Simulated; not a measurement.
# Se6Tl6Si2, PBE: a self-consistent calculation at fixed positions

Program: an electronic-structure code (development build), plane waves with its own PAW datasets. The cell is a known structure type with other elements put in, then strained and with its atoms displaced. It was generated, and needn't be a real material.

## Input

Lengths are in Å, energies in eV and positions fractional. Keys for the starting density, mixing and convergence are left out.

```yaml
crystal:
  lattice:
    - [5.675714, -0.006291, -0.072198]
    - [-0.011453, 10.512008, -0.070643]
    - [-1.014443, -0.046484, 7.021773]
  atoms:
    - { symbol: Se, position: [0.677374, 0.243842, 0.437544] }
    - { symbol: Se, position: [0.298779, 0.746699, 0.567263] }
    - { symbol: Se, position: [0.243786, 0.078318, 0.167436] }
    - { symbol: Se, position: [0.769894, 0.579734, 0.82941] }
    - { symbol: Se, position: [0.752776, 0.933349, 0.82478] }
    - { symbol: Se, position: [0.239022, 0.415559, 0.180385] }
    - { symbol: Tl, position: [0.750455, 0.560235, 0.325357] }
    - { symbol: Tl, position: [0.253545, 0.055182, 0.643789] }
    - { symbol: Tl, position: [0.301529, 0.446882, 0.655456] }
    - { symbol: Tl, position: [0.74449, 0.928954, 0.340601] }
    - { symbol: Tl, position: [0.814216, 0.259225, 0.981897] }
    - { symbol: Tl, position: [0.195097, 0.739255, 0.02931] }
    - { symbol: Si, position: [0.380198, 0.26153, 0.263119] }
    - { symbol: Si, position: [0.58693, 0.750803, 0.743826] }
kpoints:
  mp_grid: { grid: [3, 2, 3], shift: [0.5, 0.0, 0.5] }
magnetization:
  spin_polarized: false
scf:
  occupations: { method: fermi_dirac }
  lower_state_search: "off"
hamiltonian:
  pseudopotentials: { kind: paw }
  xc: pbe
basis:
  ecutwfc: 420
```

## Result

- Free energy: -102750.8404 eV per cell, -7339.3457 eV per atom (its zero depends on the PAW datasets)
- Energy extrapolated to zero smearing: -102750.7530 eV per cell
- Valence electrons: 182
- k-points at the start of the run: 10
- Spin: not polarised

Electrons near each atom are the smooth valence density's integral over a sphere (radii in Å: Se 1.40, Tl 1.40, Si 1.40). The spheres may overlap, only waves up to 11 Å⁻¹ are summed, and the values aren't ionic charges.

| Atom | Electrons |
|---|---|
| Se 1 | 15.32 |
| Se 2 | 15.36 |
| Se 3 | 15.13 |
| Se 4 | 15.15 |
| Se 5 | 15.09 |
| Se 6 | 15.43 |
| Tl 7 | 11.14 |
| Tl 8 | 11.15 |
| Tl 9 | 11.17 |
| Tl 10 | 11.14 |
| Tl 11 | 11.16 |
| Tl 12 | 11.16 |
| Si 13 | 5.09 |
| Si 14 | 4.52 |

Long-wave Fourier components of the smooth valence density, as its integral over the cell times exp(-iG·r), in electrons:

| h k l | d, Å | Re | Im |
|---|---|---|---|
| 0 1 0 | 10.511 | -0.97 | 0.23 |
| 0 0 1 | 7.008 | -2.40 | -1.77 |
| 0 1 -1 | 5.868 | 22.5 | -1.39 |
| 0 1 1 | 5.795 | -26.0 | 0.66 |
| 1 0 0 | 5.607 | -7.57 | -0.95 |
| 0 2 0 | 5.256 | 7.86 | -1.55 |
| 1 -1 0 | 4.956 | -0.59 | -1.69 |
| 1 1 0 | 4.939 | 1.30 | 2.77 |
| 1 0 -1 | 4.754 | 31.2 | 4.10 |
| 1 1 -1 | 4.341 | -16.4 | -8.85 |
| 1 -1 -1 | 4.322 | 13.5 | 2.71 |
| 0 2 -1 | 4.232 | 3.15 | -3.68 |
| 0 2 1 | 4.178 | 7.08 | 2.17 |
| 1 0 1 | 4.079 | 7.64 | 0.24 |

This state isn't known to be the ground state.
